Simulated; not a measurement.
# Au2Sc2Se3, r2SCAN: a self-consistent calculation at fixed positions

Program: an electronic-structure code (development build), plane waves with its own PAW datasets. The cell is a crystal's, with a point defect. It was generated, and needn't be a real material.

## Input

Lengths are in Å, energies in eV and positions fractional. Keys for the starting density, mixing and convergence are left out.

```yaml
crystal:
  lattice:
    - [2.063581, 3.232235, -0.064647]
    - [-1.951589, 3.167577, -0.072114]
    - [0.026462, -0.279823, 13.27933]
  atoms:
    - { symbol: Au, position: [0.341777, 0.384573, 0.26502] }
    - { symbol: Au, position: [0.65641, 0.6546, 0.759459] }
    - { symbol: Sc, position: [0.032818, 0.989259, 0.997694] }
    - { symbol: Sc, position: [0.016178, 0.002644, 0.500317] }
    - { symbol: Se, position: [0.681584, 0.64106, 0.57728] }
    - { symbol: Se, position: [0.307087, 0.357366, 0.409815] }
    - { symbol: Se, position: [0.663164, 0.687528, 0.904399] }
kpoints:
  mp_grid: { grid: [5, 5, 2], shift: [0.5, 0.5, 0.0] }
magnetization:
  spin_polarized: false
scf:
  occupations: { method: fermi_dirac, width: 0.0162 }
  lower_state_search: "off"
hamiltonian:
  pseudopotentials: { kind: paw }
  xc: r2scan
total_charge: -1
basis:
  ecutwfc: 500
```

## Result

- Free energy: -47029.9771 eV per cell, -6718.5682 eV per atom (its zero depends on the PAW datasets)
- Energy extrapolated to zero smearing: -47029.9756 eV per cell
- Valence electrons: 109
- k-points at the start of the run: 26
- Spin: not polarised

Electrons near each atom are the smooth valence density's integral over a sphere (radii in Å: Au 1.40, Sc 1.40, Se 1.40). The spheres may overlap, only waves up to 11 Å⁻¹ are summed, and the values aren't ionic charges.

| Atom | Electrons |
|---|---|
| Au 1 | 18.37 |
| Au 2 | 18.61 |
| Sc 3 | 9.63 |
| Sc 4 | 10.18 |
| Se 5 | 15.60 |
| Se 6 | 16.55 |
| Se 7 | 16.56 |

Long-wave Fourier components of the smooth valence density, as its integral over the cell times exp(-iG·r), in electrons:

| h k l | d, Å | Re | Im |
|---|---|---|---|
| 0 0 1 | 13.270 | -14.8 | 7.92 |
| 0 0 2 | 6.635 | 5.03 | 20.2 |
| 0 0 3 | 4.423 | -1.44 | 13.0 |
| 1 0 0 | 3.452 | -15.8 | 7.53 |
| 1 0 -1 | 3.356 | 40.6 | 12.5 |
| 0 1 0 | 3.349 | -22.3 | 13.1 |
| 1 0 1 | 3.326 | -34.8 | 5.51 |
| 0 0 4 | 3.318 | 17.8 | -1.36 |
| 0 1 -1 | 3.267 | 42.9 | 10.0 |
| 0 1 1 | 3.227 | -24.2 | 10.8 |
| 1 1 0 | 3.196 | -10.9 | -10.4 |
| 1 1 -1 | 3.138 | -34.7 | -3.01 |
| 1 0 -2 | 3.086 | 9.70 | 9.58 |
| 1 1 1 | 3.078 | 41.2 | -13.9 |

This state isn't known to be the ground state.
